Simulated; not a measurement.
# C2NSiH7, r2SCAN: a self-consistent calculation at fixed positions

Program: an electronic-structure code (development build), plane waves with its own PAW datasets. The system is an isolated atom, molecule or cluster in a periodic box.

## Input

Lengths are in Å, energies in eV and positions fractional. Keys for the starting density, mixing and convergence are left out.

```yaml
crystal:
  lattice:
    - [12.422038, 0.0, 0.0]
    - [0.0, 12.676845, 0.0]
    - [0.0, 0.0, 14.10693]
  atoms:
    - { symbol: C, position: [0.443794364, 0.45920155, 0.498727131] }
    - { symbol: C, position: [0.464887192, 0.570770474, 0.553665527] }
    - { symbol: "N", position: [0.495266416, 0.565052387, 0.64004392] }
    - { symbol: Si, position: [0.532971465, 0.463188022, 0.388296549] }
    - { symbol: H, position: [0.365483323, 0.463624386, 0.485162205] }
    - { symbol: H, position: [0.466898097, 0.389732024, 0.546975524] }
    - { symbol: H, position: [0.454144455, 0.641862956, 0.526926023] }
    - { symbol: H, position: [0.512095646, 0.490552667, 0.678168983] }
    - { symbol: H, position: [0.543071507, 0.358137044, 0.35560106] }
    - { symbol: H, position: [0.476997512, 0.525440888, 0.321831017] }
    - { symbol: H, position: [0.634516677, 0.509989594, 0.409515772] }
kpoints:
  mp_grid: { grid: [1, 1, 1], shift: [0.0, 0.0, 0.0] }
magnetization:
  spin_polarized: false
scf:
  occupations: { method: gaussian, width: 0.0227 }
  lower_state_search: "off"
hamiltonian:
  pseudopotentials: { kind: paw }
  xc: r2scan
basis:
  ecutwfc: 500
```

## Result

- Free energy: -1637.4819 eV per cell, -148.8620 eV per atom (its zero depends on the PAW datasets)
- Energy extrapolated to zero smearing: -1637.4819 eV per cell
- Valence electrons: 24
- k-points at the start of the run: 1
- Spin: not polarised

Electrons near each atom are the smooth valence density's integral over a sphere (radii in Å: C 1.06, N 1.02, Si 1.40, H 0.66). The spheres may overlap, only waves up to 11 Å⁻¹ are summed, and the values aren't ionic charges.

| Atom | Electrons |
|---|---|
| C 1 | 4.46 |
| C 2 | 4.76 |
| N 3 | 5.30 |
| Si 4 | 4.31 |
| H 5 | 1.00 |
| H 6 | 0.80 |
| H 7 | 1.02 |
| H 8 | 0.81 |
| H 9 | 0.77 |
| H 10 | 0.78 |
| H 11 | 0.77 |

Long-wave Fourier components of the smooth valence density, as its integral over the cell times exp(-iG·r), in electrons:

| h k l | d, Å | Re | Im |
|---|---|---|---|
| 0 0 1 | 14.107 | -18.7 | 1.74 |
| 0 1 0 | 12.677 | -21.2 | 1.21 |
| 1 0 0 | 12.422 | -22.0 | -1.81 |
| 0 1 1 | 9.429 | 13.4 | -2.32 |
| 0 1 -1 | 9.429 | 19.5 | 0.81 |
| 1 0 1 | 9.323 | 18.3 | -0.02 |
| 1 0 -1 | 9.323 | 15.7 | 4.02 |
| 1 1 0 | 8.872 | 19.7 | 0.32 |
| 1 -1 0 | 8.872 | 19.0 | 2.93 |
| 1 1 1 | 7.511 | -13.3 | 0.80 |
| 1 1 -1 | 7.511 | -16.9 | -2.68 |
| 1 -1 1 | 7.511 | -18.8 | -0.69 |
| 1 -1 -1 | 7.511 | -10.8 | -4.53 |
| 0 0 2 | 7.053 | 7.46 | -2.58 |

This state isn't known to be the ground state.
